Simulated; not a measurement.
# H2Al2Sr, a composed functional: a self-consistent calculation at fixed positions

Program: an electronic-structure code (development build), plane waves with its own PAW datasets. The cell is disordered. It was generated, and needn't be a real material.

## Input

Lengths are in Å, energies in eV and positions fractional. Keys for the starting density, mixing and convergence are left out.

```yaml
crystal:
  lattice:
    - [4.241523, -0.582284, 0.01904]
    - [0.145006, 4.656368, -0.477424]
    - [-0.141359, -0.340412, 4.76708]
  atoms:
    - { symbol: H, position: [0.854902, 0.973844, 0.652319] }
    - { symbol: H, position: [0.764925, 0.227239, 0.988507] }
    - { symbol: Al, position: [0.798962, 0.538124, 0.711114] }
    - { symbol: Al, position: [0.319718, 0.132606, 0.783955] }
    - { symbol: Sr, position: [0.319574, 0.695516, 0.224316] }
kpoints:
  mp_grid: { grid: [4, 4, 4], shift: [0.0, 0.0, 0.5] }
magnetization:
  spin_polarized: false
scf:
  occupations: { method: methfessel_paxton, width: 0.0323 }
  lower_state_search: "off"
hamiltonian:
  pseudopotentials: { kind: paw }
  xc: { exchange: { rpbe: 0.42, slater: 0.58 }, correlation: pbe }
basis:
  ecutwfc: 420
```

## Result

- Free energy: -4526.8391 eV per cell, -905.3678 eV per atom (its zero depends on the PAW datasets)
- Energy extrapolated to zero smearing: -4526.8390 eV per cell
- Valence electrons: 18
- k-points at the start of the run: 32
- Spin: not polarised

Electrons near each atom are the smooth valence density's integral over a sphere (radii in Å: H 0.66, Al 1.40, Sr 1.40). The spheres may overlap, only waves up to 11 Å⁻¹ are summed, and the values aren't ionic charges.

| Atom | Electrons |
|---|---|
| H 1 | 0.54 |
| H 2 | 0.52 |
| Al 3 | 1.87 |
| Al 4 | 1.90 |
| Sr 5 | 8.08 |

Long-wave Fourier components of the smooth valence density, as its integral over the cell times exp(-iG·r), in electrons:

| h k l | d, Å | Re | Im |
|---|---|---|---|
| 0 0 1 | 4.706 | 1.41 | -3.01 |
| 0 1 0 | 4.585 | -1.78 | 4.93 |
| 1 0 0 | 4.255 | -2.33 | -4.34 |
| 0 1 -1 | 3.617 | -5.81 | -2.31 |
| 1 -1 0 | 3.304 | -3.62 | 2.98 |
| 1 0 -1 | 3.211 | 4.27 | -2.93 |
| 1 0 1 | 3.104 | -5.29 | 1.65 |
| 0 1 1 | 3.028 | 4.02 | 1.77 |
| 1 1 0 | 2.962 | 4.94 | -0.27 |
| 1 -1 1 | 2.842 | 1.90 | 3.82 |
| 1 1 -1 | 2.678 | 1.60 | 3.60 |
| 1 -1 -1 | 2.585 | -3.82 | -2.70 |
| 1 1 1 | 2.364 | 0.20 | -3.36 |
| 0 0 2 | 2.353 | -2.81 | -1.40 |

This state isn't known to be the ground state.
